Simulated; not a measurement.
# ZnPt, PBE: a self-consistent calculation at fixed positions

Program: an electronic-structure code (development build), plane waves with its own PAW datasets. The cell is a known structure type with other elements put in, then strained and with its atoms displaced. It was generated, and needn't be a real material.

## Input

Lengths are in Å, energies in eV and positions fractional. Keys for the starting density, mixing and convergence are left out.

```yaml
crystal:
  lattice:
    - [2.708528, 0.006385, -0.01978]
    - [0.006385, 2.684338, -0.013188]
    - [-0.025465, -0.016979, 3.379684]
  atoms:
    - { symbol: Zn, position: [0.010717, 0.995404, 0.999093] }
    - { symbol: Pt, position: [0.381766, 0.52737, 0.484331] }
kpoints:
  mp_grid: { grid: [7, 7, 5], shift: [0.5, 0.5, 0.5] }
magnetization:
  spin_polarized: false
scf:
  occupations: { method: fermi_dirac }
  lower_state_search: "off"
hamiltonian:
  pseudopotentials: { kind: paw }
  xc: pbe
basis:
  ecutwfc: 420
```

## Result

- Free energy: -15842.0482 eV per cell, -7921.0241 eV per atom (its zero depends on the PAW datasets)
- Energy extrapolated to zero smearing: -15842.0455 eV per cell
- Valence electrons: 30
- k-points at the start of the run: 123
- Spin: not polarised

Electrons near each atom are the smooth valence density's integral over a sphere (radii in Å: Zn 1.40, Pt 1.40). The spheres may overlap, only waves up to 11 Å⁻¹ are summed, and the values aren't ionic charges.

| Atom | Electrons |
|---|---|
| Zn 1 | 12.27 |
| Pt 2 | 17.52 |

Long-wave Fourier components of the smooth valence density, as its integral over the cell times exp(-iG·r), in electrons:

| h k l | d, Å | Re | Im |
|---|---|---|---|
| 0 0 1 | 3.379 | -3.00 | -1.14 |
| 1 0 0 | 2.708 | 0.74 | -7.21 |
| 0 1 0 | 2.684 | -1.66 | 1.90 |
| 1 0 -1 | 2.129 | 12.3 | 3.74 |
| 0 1 -1 | 2.112 | 13.4 | -1.71 |
| 1 0 1 | 2.098 | 11.2 | 4.72 |
| 0 1 1 | 2.092 | 13.4 | -0.27 |
| 1 1 0 | 1.911 | 11.0 | 2.93 |
| 1 -1 0 | 1.902 | 9.61 | 4.02 |
| 0 0 2 | 1.690 | 9.84 | 0.94 |
| 1 1 -1 | 1.676 | 1.45 | -2.27 |
| 1 -1 -1 | 1.660 | 2.36 | -3.72 |
| 1 -1 1 | 1.655 | 3.05 | -4.16 |
| 1 1 1 | 1.651 | 1.97 | -2.85 |

This state isn't known to be the ground state.
